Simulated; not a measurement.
# Ag4Ba4, PBE: a self-consistent calculation at fixed positions

Program: an electronic-structure code (development build), plane waves with its own PAW datasets. The cell matches entry 2105337 of the Crystallography Open Database, at 1.028 times its volume per atom.

## Input

Lengths are in Å, energies in eV and positions fractional. Keys for the starting density, mixing and convergence are left out.

```yaml
crystal:
  lattice:
    - [8.736288, 0.0, 0.0]
    - [0.0, 5.027629, 0.0]
    - [0.0, 0.0, 6.711915]
  atoms:
    - { symbol: Ag, position: [0.033, 0.25, 0.631] }
    - { symbol: Ag, position: [0.467, 0.75, 0.131] }
    - { symbol: Ag, position: [0.533, 0.25, 0.869] }
    - { symbol: Ag, position: [0.967, 0.75, 0.369] }
    - { symbol: Ba, position: [0.18, 0.25, 0.129] }
    - { symbol: Ba, position: [0.32, 0.75, 0.629] }
    - { symbol: Ba, position: [0.68, 0.25, 0.371] }
    - { symbol: Ba, position: [0.82, 0.75, 0.871] }
kpoints:
  mp_grid: { grid: [2, 4, 3], shift: [0.0, 0.0, 0.5] }
magnetization:
  spin_polarized: false
scf:
  occupations: { method: fermi_dirac }
  lower_state_search: "off"
hamiltonian:
  pseudopotentials: { kind: paw }
  xc: pbe
basis:
  ecutwfc: 420
```

## Result

- Free energy: -54162.7812 eV per cell, -6770.3477 eV per atom (its zero depends on the PAW datasets)
- Energy extrapolated to zero smearing: -54162.6955 eV per cell
- Valence electrons: 116
- k-points at the start of the run: 12
- Spin: not polarised

Electrons near each atom are the smooth valence density's integral over a sphere (radii in Å: Ag 1.40, Ba 1.40). The spheres may overlap, only waves up to 11 Å⁻¹ are summed, and the values aren't ionic charges.

| Atom | Electrons |
|---|---|
| Ag 1 | 18.00 |
| Ag 2 | 18.00 |
| Ag 3 | 18.00 |
| Ag 4 | 18.00 |
| Ba 5 | 7.34 |
| Ba 6 | 7.34 |
| Ba 7 | 7.34 |
| Ba 8 | 7.34 |

Long-wave Fourier components of the smooth valence density, as the integral over the cell of the density times exp(-iG·r), in electrons:

| h k l | d, Å | Re | Im |
|---|---|---|---|
| 1 0 1 | 5.322 | -36.3 | 0.00 |
| 1 0 -1 | 5.322 | -36.3 | 0.00 |
| 2 0 0 | 4.368 | 42.5 | 0.00 |
| 0 1 1 | 4.024 | 29.1 | 0.00 |
| 0 1 -1 | 4.024 | -29.1 | 0.00 |
| 2 0 1 | 3.661 | 6.63 | 0.00 |
| 2 0 -1 | 3.661 | -6.63 | 0.00 |
| 1 1 1 | 3.655 | -3.50 | 0.00 |
| 1 1 -1 | 3.655 | -3.50 | 0.00 |
| 1 -1 1 | 3.655 | 3.50 | 0.00 |
| 1 -1 -1 | 3.655 | 3.50 | 0.00 |
| 0 0 2 | 3.356 | -5.17 | 0.00 |
| 2 1 0 | 3.297 | -34.0 | 0.00 |
| 2 -1 0 | 3.297 | 34.0 | 0.00 |

This state isn't known to be the ground state.
